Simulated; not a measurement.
# TbSn6Mn6, PBE: a self-consistent calculation at fixed positions

Program: an electronic-structure code (development build), plane waves with its own PAW datasets. The cell is strained, with displaced atoms. It was generated, and needn't be a real material.

## Input

Lengths are in Å, energies in eV and positions fractional. Keys for the starting density, mixing and convergence are left out.

```yaml
crystal:
  lattice:
    - [2.738505, 4.68243, 0.04012]
    - [-2.761858, 4.695913, 0.012024]
    - [0.045841, 0.049121, 8.92689]
  atoms:
    - { symbol: Tb, position: [0.987653, 0.976706, 0.966293] }
    - { symbol: Sn, position: [0.325326, 0.339195, 0.470407] }
    - { symbol: Sn, position: [0.65246, 0.769579, 0.48134] }
    - { symbol: Sn, position: [0.374508, 0.304686, 0.982902] }
    - { symbol: Sn, position: [0.593354, 0.669286, 0.007449] }
    - { symbol: Sn, position: [0.001286, 0.9847, 0.664674] }
    - { symbol: Sn, position: [0.970753, 0.048104, 0.318991] }
    - { symbol: Mn, position: [0.49843, 0.514759, 0.746335] }
    - { symbol: Mn, position: [0.485853, 0.012586, 0.745155] }
    - { symbol: Mn, position: [0.963518, 0.519999, 0.748741] }
    - { symbol: Mn, position: [0.997297, 0.544815, 0.250102] }
    - { symbol: Mn, position: [0.528638, 0.013564, 0.230587] }
    - { symbol: Mn, position: [0.552469, 0.515745, 0.22782] }
kpoints:
  mp_grid: { grid: [4, 4, 2], shift: [0.5, 0.0, 0.0] }
magnetization:
  spin_polarized: false
scf:
  occupations: { method: fermi_dirac }
  lower_state_search: "off"
hamiltonian:
  pseudopotentials: { kind: paw }
  xc: pbe
basis:
  ecutwfc: 420
```

## Result

- Free energy: -69472.4105 eV per cell, -5344.0316 eV per atom (its zero depends on the PAW datasets)
- Energy extrapolated to zero smearing: -69471.6550 eV per cell
- Valence electrons: 193
- k-points at the start of the run: 16
- Spin: not polarised

Electrons near each atom are the smooth valence density's integral over a sphere (radii in Å: Tb 1.40, Sn 1.40, Mn 1.40). The spheres may overlap, only waves up to 11 Å⁻¹ are summed, and the values aren't ionic charges.

| Atom | Electrons |
|---|---|
| Tb 1 | 17.06 |
| Sn 2 | 12.40 |
| Sn 3 | 12.47 |
| Sn 4 | 12.57 |
| Sn 5 | 12.76 |
| Sn 6 | 12.43 |
| Sn 7 | 12.39 |
| Mn 8 | 14.55 |
| Mn 9 | 14.61 |
| Mn 10 | 14.43 |
| Mn 11 | 14.61 |
| Mn 12 | 14.79 |
| Mn 13 | 14.91 |

Long-wave Fourier components of the smooth valence density, as its integral over the cell times exp(-iG·r), in electrons:

| h k l | d, Å | Re | Im |
|---|---|---|---|
| 0 0 1 | 8.926 | 8.34 | 0.20 |
| 0 1 0 | 4.755 | -2.08 | 6.40 |
| 1 0 0 | 4.734 | -16.3 | 8.94 |
| 1 1 0 | 4.689 | -10.1 | 5.10 |
| 0 0 2 | 4.463 | -31.9 | 4.47 |
| 1 0 1 | 4.207 | 3.26 | 2.83 |
| 0 1 -1 | 4.202 | 1.14 | -2.58 |
| 0 1 1 | 4.191 | -1.16 | 3.89 |
| 1 1 1 | 4.170 | 14.2 | 2.44 |
| 1 0 -1 | 4.157 | -10.1 | -2.29 |
| 1 1 -1 | 4.132 | 12.5 | -6.35 |
| 1 0 2 | 3.271 | 3.06 | -1.38 |
| 0 1 -2 | 3.259 | 7.26 | -3.17 |
| 1 1 2 | 3.251 | 2.81 | 5.61 |

This state isn't known to be the ground state.
